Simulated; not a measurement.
# K2Nd2S4, PBE +U: a self-consistent calculation at fixed positions

Program: an electronic-structure code (development build), plane waves with its own PAW datasets. The cell is strained, with displaced atoms. It was generated, and needn't be a real material.

## Input

Lengths are in Å, energies in eV and positions fractional. Keys for the starting density, mixing and convergence are left out.

```yaml
crystal:
  lattice:
    - [6.073605, 3.203878, 0.135832]
    - [-2.169451, 3.45488, -0.011812]
    - [-1.967533, 1.244285, 7.358605]
  atoms:
    - { symbol: K, position: [0.997039, 0.010981, 0.993007] }
    - { symbol: K, position: [0.491991, 0.4901, 0.003523] }
    - { symbol: Nd, position: [0.245538, 0.249059, 0.496623], spin: 3.0 }
    - { symbol: Nd, position: [0.756156, 0.74602, 0.492811], spin: 3.0 }
    - { symbol: S, position: [0.130237, 0.639297, 0.716967] }
    - { symbol: S, position: [0.615156, 0.172409, 0.714394] }
    - { symbol: S, position: [0.383393, 0.866738, 0.289822] }
    - { symbol: S, position: [0.885184, 0.351541, 0.291307] }
kpoints:
  mp_grid: { grid: [3, 5, 3], shift: [0.0, 0.5, 0.0] }
magnetization:
  spin_polarized: true
scf:
  occupations: { method: fermi_dirac, width: 0.0661 }
hamiltonian:
  pseudopotentials: { kind: paw }
  xc: pbe
  hubbard:
    projectors: all-electron-ortho-atomic
    sites: [{ species: Nd, l: f, u_eff: 2.85 }]
basis:
  ecutwfc: 420
```

## Result

- Free energy: -21359.2425 eV per cell, -2669.9053 eV per atom (its zero depends on the PAW datasets)
- Energy extrapolated to zero smearing: -21359.2425 eV per cell
- Valence electrons: 70
- k-points at the start of the run: 23
- Spin: collinear
- Total spin moment of the cell: about 6.0 μB

Electrons near each atom are the smooth valence density's integral over a sphere (radii in Å: K 1.40, Nd 1.40, S 1.32). The spheres may overlap, only waves up to 11 Å⁻¹ are summed, and the values aren't ionic charges. The spin moments are the program's own, from other spheres that don't overlap.

| Atom | Electrons | Spin moment, μB |
|---|---|---|
| K 1 | 7.87 | 0.00 |
| K 2 | 7.88 | 0.00 |
| Nd 3 | 11.51 | 2.98 |
| Nd 4 | 11.50 | 2.98 |
| S 5 | 5.41 | -0.04 |
| S 6 | 5.38 | -0.04 |
| S 7 | 5.41 | -0.04 |
| S 8 | 5.45 | -0.03 |

Long-wave Fourier components of the smooth valence density, as its integral over the cell times exp(-iG·r), in electrons:

| h k l | d, Å | Re | Im |
|---|---|---|---|
| 0 0 1 | 7.383 | -13.1 | -0.48 |
| 1 0 0 | 6.803 | 0.45 | -0.67 |
| 1 0 -1 | 5.319 | -1.12 | -0.34 |
| 1 0 1 | 4.737 | -0.11 | -0.08 |
| 0 1 0 | 3.925 | -0.56 | -1.51 |
| 0 1 1 | 3.918 | 0.65 | -1.10 |
| 0 0 2 | 3.692 | 15.1 | 1.86 |
| 1 -1 -1 | 3.558 | -3.32 | 1.13 |
| 1 -1 0 | 3.463 | 13.5 | -0.22 |
| 1 0 -2 | 3.414 | 1.10 | -0.93 |
| 2 0 0 | 3.401 | -2.78 | 0.92 |
| 1 1 0 | 3.340 | -2.20 | 0.07 |
| 1 1 1 | 3.253 | 13.0 | 2.18 |
| 2 0 -1 | 3.235 | 13.0 | 0.29 |

This state isn't known to be the ground state. An open f shell has many self-consistent states, and a run often ends in a higher one.
